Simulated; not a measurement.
# Pb2Pd2O4, LDA: a self-consistent calculation at fixed positions

Program: an electronic-structure code (development build), plane waves with its own PAW datasets. The cell is strained, with displaced atoms. It was generated, and needn't be a real material.

## Input

Lengths are in Å, energies in eV and positions fractional. Keys for the starting density, mixing and convergence are left out.

```yaml
crystal:
  lattice:
    - [-0.007762, 0.002436, 4.549649]
    - [4.592681, -2.637566, 2.265518]
    - [4.608029, 2.650703, -2.281275]
  atoms:
    - { symbol: Pb, position: [0.04935, 0.739186, 0.234224] }
    - { symbol: Pb, position: [0.99761, 0.237489, 0.764058] }
    - { symbol: Pd, position: [0.467811, 0.022179, 0.483589], spin: 1, spin_axis: [0.42826, 0.30246, 0.85154] }
    - { symbol: Pd, position: [0.544575, 0.456186, 0.01006], spin: 1, spin_axis: [-0.08314, -0.20679, -0.97485] }
    - { symbol: O, position: [0.060025, 0.345101, 0.378809] }
    - { symbol: O, position: [0.526107, 0.148827, 0.159212] }
    - { symbol: O, position: [0.007709, 0.67438, 0.624541] }
    - { symbol: O, position: [0.517209, 0.847369, 0.880672] }
kpoints:
  mp_grid: { grid: [5, 4, 4], shift: [0.0, 0.0, 0.5] }
magnetization:
  noncollinear: true
  spin_orbit: false
scf:
  occupations: { method: fermi_dirac }
hamiltonian:
  pseudopotentials: { kind: paw }
  xc: lda
basis:
  ecutwfc: 420
```

## Result

- Free energy: -39109.6039 eV per cell, -4888.7005 eV per atom (its zero depends on the PAW datasets)
- Energy extrapolated to zero smearing: -39109.5930 eV per cell
- Valence electrons: 88
- k-points at the start of the run: 40
- Spin: spinor wavefunctions, with every site's spin moment under 0.01 μB

Electrons near each atom are the smooth valence density's integral over a sphere (radii in Å: Pb 1.40, Pd 1.40, O 0.95). The spheres may overlap, only waves up to 11 Å⁻¹ are summed, and the values aren't ionic charges.

| Atom | Electrons |
|---|---|
| Pb 1 | 12.18 |
| Pb 2 | 12.09 |
| Pd 3 | 18.03 |
| Pd 4 | 17.82 |
| O 5 | 5.81 |
| O 6 | 5.77 |
| O 7 | 5.60 |
| O 8 | 5.66 |

Long-wave Fourier components of the smooth valence density, as the integral over the cell of the density times exp(-iG·r), in electrons:

| h k l | d, Å | Re | Im |
|---|---|---|---|
| 0 1 1 | 4.600 | -13.6 | -0.52 |
| 0 0 1 | 4.592 | 1.12 | -3.14 |
| 0 1 0 | 4.581 | 1.30 | -5.53 |
| 1 0 -1 | 4.084 | -7.48 | 4.90 |
| 1 1 0 | 4.073 | -8.59 | 1.31 |
| 1 0 0 | 3.451 | -8.38 | -2.18 |
| 1 1 -1 | 3.448 | 8.82 | -0.94 |
| 1 0 -2 | 2.765 | -34.0 | 4.09 |
| 1 -1 -1 | 2.762 | 31.5 | -5.01 |
| 1 1 1 | 2.760 | 36.6 | -0.37 |
| 1 2 0 | 2.753 | -34.2 | -1.43 |
| 0 1 2 | 2.657 | 2.16 | 0.51 |
| 0 2 1 | 2.650 | -2.00 | 6.24 |
| 0 1 -1 | 2.645 | -17.1 | -1.11 |

This state isn't known to be the ground state.
